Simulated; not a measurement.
# CsGdS2, a composed functional: a self-consistent calculation at fixed positions

Program: an electronic-structure code (development build), plane waves with its own PAW datasets. The cell is strained, with displaced atoms. It was generated, and needn't be a real material.

## Input

Lengths are in Å, energies in eV and positions fractional. Keys for the starting density, mixing and convergence are left out.

```yaml
crystal:
  lattice:
    - [2.061933, 3.645564, -0.072068]
    - [-2.025344, 3.624439, -0.10384]
    - [-1.975702, 1.003429, 7.917385]
  atoms:
    - { symbol: Cs, position: [0.0429, 0.999426, 0.99532], spin: 0.0 }
    - { symbol: Gd, position: [0.495916, 0.039838, 0.512721], spin: 7.0 }
    - { symbol: S, position: [0.239717, 0.538767, 0.708101], spin: 0.0 }
    - { symbol: S, position: [0.706363, 0.509504, 0.323379], spin: 0.0 }
kpoints:
  mp_grid: { grid: [3, 3, 1], shift: [0, 0, 0] }
magnetization:
  spin_polarized: true
scf:
  occupations: { method: gaussian, width: 0.0794 }
hamiltonian:
  pseudopotentials: { kind: paw }
  xc: { preset: r2scan0, exx: 0.185 }
basis:
  ecutwfc: 500
```

## Result

The hybrid ran on the mesh above. Its free energy and density were then corrected to a 5×5×3 mesh, by adding the change that an r2SCAN run showed between the two meshes.

- Free energy: -16850.4610 eV per cell, -4212.6152 eV per atom (its zero depends on the PAW datasets)
- Valence electrons: 39
- k-points at the start of the run: 5
- Spin: collinear
- Total spin moment of the cell: about 7.0 μB

Electrons near each atom are the smooth valence density's integral over a sphere (radii in Å: Cs 1.40, Gd 1.40, S 1.32). The spheres may overlap, only waves up to 11 Å⁻¹ are summed, and the values aren't ionic charges. The spin moments are the program's own, from other spheres that don't overlap.

| Atom | Electrons | Spin moment, μB |
|---|---|---|
| Cs 1 | 6.72 | 0.00 |
| Gd 2 | 15.55 | 6.99 |
| S 3 | 5.43 | -0.04 |
| S 4 | 5.40 | -0.04 |

Long-wave Fourier components of the smooth valence density, as its integral over the cell times exp(-iG·r), in electrons:

| h k l | d, Å | Re | Im |
|---|---|---|---|
| 0 0 1 | 7.955 | -12.6 | 1.89 |
| 0 0 2 | 3.977 | 11.2 | -0.57 |
| 1 1 0 | 3.617 | -6.17 | 1.60 |
| 1 0 0 | 3.533 | -8.54 | -1.48 |
| 0 1 1 | 3.488 | -5.22 | 3.40 |
| 1 0 -1 | 3.437 | 9.32 | -1.50 |
| 0 1 0 | 3.434 | 8.34 | -1.84 |
| 1 1 1 | 3.428 | 8.07 | -3.82 |
| 1 1 -1 | 3.172 | 19.0 | -1.92 |
| 1 0 1 | 3.055 | 19.0 | -0.93 |
| 0 1 2 | 2.998 | 16.5 | -5.42 |
| 0 1 -1 | 2.899 | -4.92 | 1.54 |
| 1 0 -2 | 2.877 | -3.82 | -1.37 |
| 1 1 2 | 2.824 | -4.15 | 2.71 |

This state isn't known to be the ground state.
